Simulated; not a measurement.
# Mn2Cl4, HSE06: a self-consistent calculation at fixed positions

Program: an electronic-structure code (development build), plane waves with its own PAW datasets. The cell is a known structure type with other elements put in, at an estimated volume. It was generated, and needn't be a real material.

## Input

Lengths are in Å, energies in eV and positions fractional. Keys for the starting density, mixing and convergence are left out.

```yaml
crystal:
  lattice:
    - [5.973871, 0.0, 0.0]
    - [0.0, 5.973871, 0.0]
    - [0.0, 0.0, 4.057962]
  atoms:
    - { symbol: Mn, position: [0.0, 0.0, 0.0] }
    - { symbol: Mn, position: [0.5, 0.5, 0.5] }
    - { symbol: Cl, position: [0.3053, 0.3053, 0.0] }
    - { symbol: Cl, position: [0.1947, 0.8053, 0.5] }
    - { symbol: Cl, position: [0.6947, 0.6947, 0.0] }
    - { symbol: Cl, position: [0.8053, 0.1947, 0.5] }
kpoints:
  mp_grid: { grid: [2, 2, 3], shift: [0, 0, 0] }
magnetization:
  spin_polarized: false
scf:
  occupations: { method: fermi_dirac }
hamiltonian:
  pseudopotentials: { kind: paw }
  xc: hse06
basis:
  ecutwfc: 420
```

## Result

The hybrid ran on the mesh above. Its free energy and density were then corrected to a 3×3×5 mesh, by adding the change that a PBE run showed between the two meshes.

- Free energy: -12115.7315 eV per cell, -2019.2886 eV per atom (its zero depends on the PAW datasets)
- Valence electrons: 58
- k-points at the start of the run: 6
- Spin: not polarised

Electrons near each atom are the smooth valence density's integral over a sphere (radii in Å: Mn 1.40, Cl 1.28). The spheres may overlap, only waves up to 11 Å⁻¹ are summed, and the values aren't ionic charges.

| Atom | Electrons |
|---|---|
| Mn 1 | 13.79 |
| Mn 2 | 13.79 |
| Cl 3 | 6.20 |
| Cl 4 | 6.20 |
| Cl 5 | 6.20 |
| Cl 6 | 6.20 |

Long-wave Fourier components of the smooth valence density, as its integral over the cell times exp(-iG·r), in electrons:

| h k l | d, Å | Re | Im |
|---|---|---|---|
| 1 1 0 | 4.224 | 26.2 | 0.00 |
| 1 -1 0 | 4.224 | 26.2 | 0.00 |
| 0 1 1 | 3.357 | 16.3 | 0.00 |
| 0 1 -1 | 3.357 | 16.3 | 0.00 |
| 1 0 1 | 3.357 | 16.3 | 0.00 |
| 1 0 -1 | 3.357 | 16.3 | 0.00 |
| 0 2 0 | 2.987 | 9.99 | 0.00 |
| 2 0 0 | 2.987 | 9.99 | 0.00 |
| 1 1 1 | 2.926 | -11.9 | 0.00 |
| 1 1 -1 | 2.926 | -11.9 | 0.00 |
| 1 -1 1 | 2.926 | 11.9 | 0.00 |
| 1 -1 -1 | 2.926 | 11.9 | 0.00 |
| 1 2 0 | 2.672 | 7.00 | 0.00 |
| 1 -2 0 | 2.672 | -7.00 | 0.00 |

This state isn't known to be the ground state.
